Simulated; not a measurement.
# Si4Ho2Ru2, r2SCAN: a self-consistent calculation at fixed positions

Program: an electronic-structure code (development build), plane waves with its own PAW datasets. The cell is a known structure type with other elements put in, then strained and with its atoms displaced. It was generated, and needn't be a real material.

## Input

Lengths are in Å, energies in eV and positions fractional. Keys for the starting density, mixing and convergence are left out.

```yaml
crystal:
  lattice:
    - [4.529509, 0.145547, 0.017341]
    - [0.131948, 3.947302, 0.032731]
    - [-1.741071, 0.008226, 8.065589]
  atoms:
    - { symbol: Si, position: [0.015843, 0.255661, 0.071936] }
    - { symbol: Si, position: [0.962315, 0.770325, 0.904932] }
    - { symbol: Si, position: [0.635958, 0.277497, 0.478509] }
    - { symbol: Si, position: [0.299442, 0.745497, 0.489984] }
    - { symbol: Ho, position: [0.419353, 0.264523, 0.798506] }
    - { symbol: Ho, position: [0.591242, 0.698349, 0.219487] }
    - { symbol: Ru, position: [0.109197, 0.239459, 0.3856] }
    - { symbol: Ru, position: [0.904462, 0.761995, 0.629553] }
kpoints:
  mp_grid: { grid: [4, 5, 3], shift: [0.5, 0.0, 0.5] }
magnetization:
  spin_polarized: false
scf:
  occupations: { method: fermi_dirac }
  lower_state_search: standard
hamiltonian:
  pseudopotentials: { kind: paw }
  xc: r2scan
basis:
  ecutwfc: 500
```

## Result

- Free energy: -36999.0397 eV per cell, -4624.8800 eV per atom (its zero depends on the PAW datasets)
- Energy extrapolated to zero smearing: -36998.6559 eV per cell
- Valence electrons: 90
- k-points at the start of the run: 30
- Spin: not polarised

Electrons near each atom are the smooth valence density's integral over a sphere (radii in Å: Si 1.40, Ho 1.40, Ru 1.40). The spheres may overlap, only waves up to 11 Å⁻¹ are summed, and the values aren't ionic charges.

| Atom | Electrons |
|---|---|
| Si 1 | 3.48 |
| Si 2 | 3.72 |
| Si 3 | 3.97 |
| Si 4 | 4.26 |
| Ho 5 | 18.89 |
| Ho 6 | 18.96 |
| Ru 7 | 15.66 |
| Ru 8 | 15.47 |

Long-wave Fourier components of the smooth valence density, as its integral over the cell times exp(-iG·r), in electrons:

| h k l | d, Å | Re | Im |
|---|---|---|---|
| 0 0 1 | 8.071 | -12.7 | 0.25 |
| 1 0 0 | 4.423 | -6.10 | -0.05 |
| 1 0 -1 | 4.271 | -21.2 | -0.40 |
| 0 0 2 | 4.036 | -21.3 | 4.20 |
| 0 1 0 | 3.941 | -5.03 | -0.78 |
| 1 0 1 | 3.579 | -9.29 | 2.18 |
| 0 1 1 | 3.564 | 9.07 | 2.52 |
| 0 1 -1 | 3.519 | -13.0 | -4.92 |
| 1 0 -2 | 3.348 | 3.25 | 0.41 |
| 1 1 0 | 3.046 | -17.7 | 0.02 |
| 1 1 -1 | 2.982 | 40.0 | 3.03 |
| 1 -1 0 | 2.849 | 28.5 | -3.53 |
| 0 1 2 | 2.842 | 33.5 | -1.93 |
| 1 -1 -1 | 2.818 | -31.3 | 1.41 |

This state isn't known to be the ground state.
